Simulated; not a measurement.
# CdI2, PBE with spin-orbit coupling: a self-consistent calculation at fixed positions

Program: an electronic-structure code (development build), plane waves with its own PAW datasets. The cell is a known structure type with other elements put in, at an estimated volume. It was generated, and needn't be a real material.

## Input

Lengths are in Å, energies in eV and positions fractional. Keys for the starting density, mixing and convergence are left out.

```yaml
crystal:
  lattice:
    - [4.301995, 0.0, 0.0]
    - [-2.150998, 3.72564, 0.0]
    - [-2.150998, 1.24188, 6.503276]
  atoms:
    - { symbol: Cd, position: [0.0, 0.0, 0.0] }
    - { symbol: I, position: [0.25, 0.75, 0.75] }
    - { symbol: I, position: [0.75, 0.25, 0.25] }
kpoints:
  mp_grid: { grid: [5, 5, 3], shift: [0.0, 0.0, 0.5] }
magnetization:
  noncollinear: true
  spin_orbit: true
scf:
  occupations: { method: gaussian, width: 0.0186 }
hamiltonian:
  pseudopotentials: { kind: paw_fr }
  xc: pbe
basis:
  ecutwfc: 420
```

## Result

- Free energy: -23290.7007 eV per cell, -7763.5669 eV per atom (its zero depends on the PAW datasets)
- Energy extrapolated to zero smearing: -23290.7007 eV per cell
- Valence electrons: 54
- k-points at the start of the run: 24
- Spin: spinor wavefunctions, with every site's spin moment under 0.01 μB

Electrons near each atom are the smooth valence density's integral over a sphere (radii in Å: Cd 1.40, I 1.40). The spheres may overlap, only waves up to 11 Å⁻¹ are summed, and the values aren't ionic charges.

| Atom | Electrons |
|---|---|
| Cd 1 | 18.61 |
| I 2 | 15.11 |
| I 3 | 15.11 |

Long-wave Fourier components of the smooth valence density, as its integral over the cell times exp(-iG·r), in electrons:

| h k l | d, Å | Re | Im |
|---|---|---|---|
| 0 0 1 | 6.503 | 18.0 | 0.00 |
| 1 0 0 | 3.659 | 15.0 | 0.00 |
| 1 -1 -1 | 3.659 | 15.0 | 0.00 |
| 0 1 0 | 3.659 | 15.0 | 0.00 |
| 0 1 1 | 3.480 | -8.11 | 0.00 |
| 1 0 -1 | 3.480 | -8.11 | 0.00 |
| 1 -1 0 | 3.480 | -8.11 | 0.00 |
| 0 0 2 | 3.252 | -7.45 | 0.00 |
| 0 1 -1 | 2.961 | 33.3 | 0.00 |
| 1 -1 -2 | 2.961 | 33.3 | 0.00 |
| 1 0 1 | 2.961 | 33.3 | 0.00 |
| 1 0 -2 | 2.695 | 12.4 | 0.00 |
| 1 -1 1 | 2.695 | 12.4 | 0.00 |
| 0 1 2 | 2.695 | 12.4 | 0.00 |

This state isn't known to be the ground state.
